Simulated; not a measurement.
# Li2Ti4O8, PBE: a self-consistent calculation at fixed positions

Program: an electronic-structure code (development build), plane waves with its own PAW datasets. The cell is a known structure type with other elements put in, at an estimated volume. It was generated, and needn't be a real material.

## Input

Lengths are in Å, energies in eV and positions fractional. Keys for the starting density, mixing and convergence are left out.

```yaml
crystal:
  lattice:
    - [0.0, 4.13361021, 4.13361021]
    - [4.13361021, 0.0, 4.13361021]
    - [4.13361021, 4.13361021, 0.0]
  atoms:
    - { symbol: Li, position: [0.125, 0.125, 0.125] }
    - { symbol: Li, position: [0.875, 0.875, 0.875] }
    - { symbol: Ti, position: [0.5, 0.5, 0.5] }
    - { symbol: Ti, position: [0.0, 0.5, 0.5] }
    - { symbol: Ti, position: [0.5, 0.5, 0.0] }
    - { symbol: Ti, position: [0.5, 0.0, 0.5] }
    - { symbol: O, position: [0.262, 0.262, 0.262] }
    - { symbol: O, position: [0.286, 0.738, 0.738] }
    - { symbol: O, position: [0.262, 0.262, 0.714] }
    - { symbol: O, position: [0.738, 0.286, 0.738] }
    - { symbol: O, position: [0.714, 0.262, 0.262] }
    - { symbol: O, position: [0.738, 0.738, 0.738] }
    - { symbol: O, position: [0.262, 0.714, 0.262] }
    - { symbol: O, position: [0.738, 0.738, 0.286] }
kpoints:
  mp_grid: { grid: [4, 4, 4], shift: [0.0, 0.0, 0.0] }
magnetization:
  spin_polarized: false
scf:
  occupations: { method: fermi_dirac }
hamiltonian:
  pseudopotentials: { kind: paw }
  xc: pbe
basis:
  ecutwfc: 420
```

## Result

- Free energy: -14967.5550 eV per cell, -1069.1111 eV per atom (its zero depends on the PAW datasets)
- Energy extrapolated to zero smearing: -14967.4707 eV per cell
- Valence electrons: 102
- k-points at the start of the run: 8
- Spin: not polarised

Electrons near each atom are the smooth valence density's integral over a sphere (radii in Å: Li 1.40, Ti 1.40, O 0.95). The spheres may overlap, only waves up to 11 Å⁻¹ are summed, and the values aren't ionic charges.

| Atom | Electrons |
|---|---|
| Li 1 | 3.56 |
| Li 2 | 3.56 |
| Ti 3 | 12.07 |
| Ti 4 | 12.07 |
| Ti 5 | 12.07 |
| Ti 6 | 12.07 |
| O 7 | 5.79 |
| O 8 | 5.79 |
| O 9 | 5.79 |
| O 10 | 5.79 |
| O 11 | 5.79 |
| O 12 | 5.79 |
| O 13 | 5.79 |
| O 14 | 5.79 |

Long-wave Fourier components of the smooth valence density, as its integral over the cell times exp(-iG·r), in electrons:

| h k l | d, Å | Re | Im |
|---|---|---|---|
| 0 0 1 | 4.773 | -20.4 | 0.00 |
| 0 1 0 | 4.773 | -20.4 | 0.00 |
| 1 0 0 | 4.773 | -20.4 | 0.00 |
| 1 1 1 | 4.773 | 20.4 | 0.00 |
| 0 1 -1 | 2.923 | 4.50 | 0.00 |
| 1 0 -1 | 2.923 | 4.50 | 0.00 |
| 1 1 2 | 2.923 | -4.50 | 0.00 |
| 1 2 1 | 2.923 | -4.50 | 0.00 |
| 1 -1 0 | 2.923 | 4.50 | 0.00 |
| 2 1 1 | 2.923 | -4.50 | 0.00 |
| 0 1 2 | 2.493 | -13.5 | 0.00 |
| 0 2 1 | 2.493 | -13.5 | 0.00 |
| 1 0 2 | 2.493 | -13.5 | 0.00 |
| 1 1 -1 | 2.493 | 13.5 | 0.00 |

This state isn't known to be the ground state.
